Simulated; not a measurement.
# AsSiMn, r2SCANh: a self-consistent calculation at fixed positions

Program: an electronic-structure code (development build), plane waves with its own PAW datasets. The cell is a known structure type with other elements put in, then strained and with its atoms displaced. It was generated, and needn't be a real material.

## Input

Lengths are in Å, energies in eV and positions fractional. Keys for the starting density, mixing and convergence are left out.

```yaml
crystal:
  lattice:
    - [-0.027372, 2.912365, 2.770599]
    - [2.940747, -0.11622, 2.859447]
    - [2.992808, 3.053274, -0.168282]
  atoms:
    - { symbol: As, position: [0.987055, 0.00525, 0.0295] }
    - { symbol: Si, position: [0.286735, 0.226596, 0.241121] }
    - { symbol: Mn, position: [0.513543, 0.500363, 0.494632], spin: 4.5 }
kpoints:
  mp_grid: { grid: [3, 3, 3], shift: [0, 0, 0] }
magnetization:
  spin_polarized: true
scf:
  occupations: { method: fermi_dirac }
hamiltonian:
  pseudopotentials: { kind: paw }
  xc: r2scanh
basis:
  ecutwfc: 500
```

## Result

The hybrid ran on the mesh above. Its free energy and density were then corrected to a 5×5×5 mesh, by adding the change that an r2SCAN run showed between the two meshes.

- Free energy: -9405.4513 eV per cell, -3135.1504 eV per atom (its zero depends on the PAW datasets)
- Valence electrons: 34
- k-points at the start of the run: 14
- Spin: collinear
- Total spin moment of the cell: about 3.7 μB

Electrons near each atom are the smooth valence density's integral over a sphere (radii in Å: As 1.40, Si 1.40, Mn 1.40). The spheres may overlap, only waves up to 11 Å⁻¹ are summed, and the values aren't ionic charges. The spin moments are the program's own, from other spheres that don't overlap.

| Atom | Electrons | Spin moment, μB |
|---|---|---|
| As 1 | 14.19 | 0.01 |
| Si 2 | 3.65 | -0.12 |
| Mn 3 | 14.21 | 3.97 |

Long-wave Fourier components of the smooth valence density, as its integral over the cell times exp(-iG·r), in electrons:

| h k l | d, Å | Re | Im |
|---|---|---|---|
| 0 0 1 | 3.570 | -0.36 | -4.06 |
| 0 1 0 | 3.487 | -0.03 | -1.87 |
| 1 0 0 | 3.352 | -0.62 | 0.41 |
| 1 1 1 | 3.308 | -0.33 | 0.51 |
| 1 0 1 | 3.032 | 19.4 | -1.35 |
| 0 1 1 | 2.980 | 19.0 | -2.07 |
| 1 1 0 | 2.890 | 18.9 | -0.33 |
| 0 1 -1 | 2.189 | 16.1 | 0.90 |
| 1 1 2 | 2.132 | 15.4 | -2.55 |
| 1 -1 0 | 2.118 | 15.6 | 0.14 |
| 1 0 -1 | 2.103 | 15.2 | 0.99 |
| 1 2 1 | 2.048 | 14.9 | -1.66 |
| 2 1 1 | 2.007 | 14.7 | -1.46 |
| 1 0 2 | 1.872 | -0.61 | -1.94 |

This state isn't known to be the ground state.
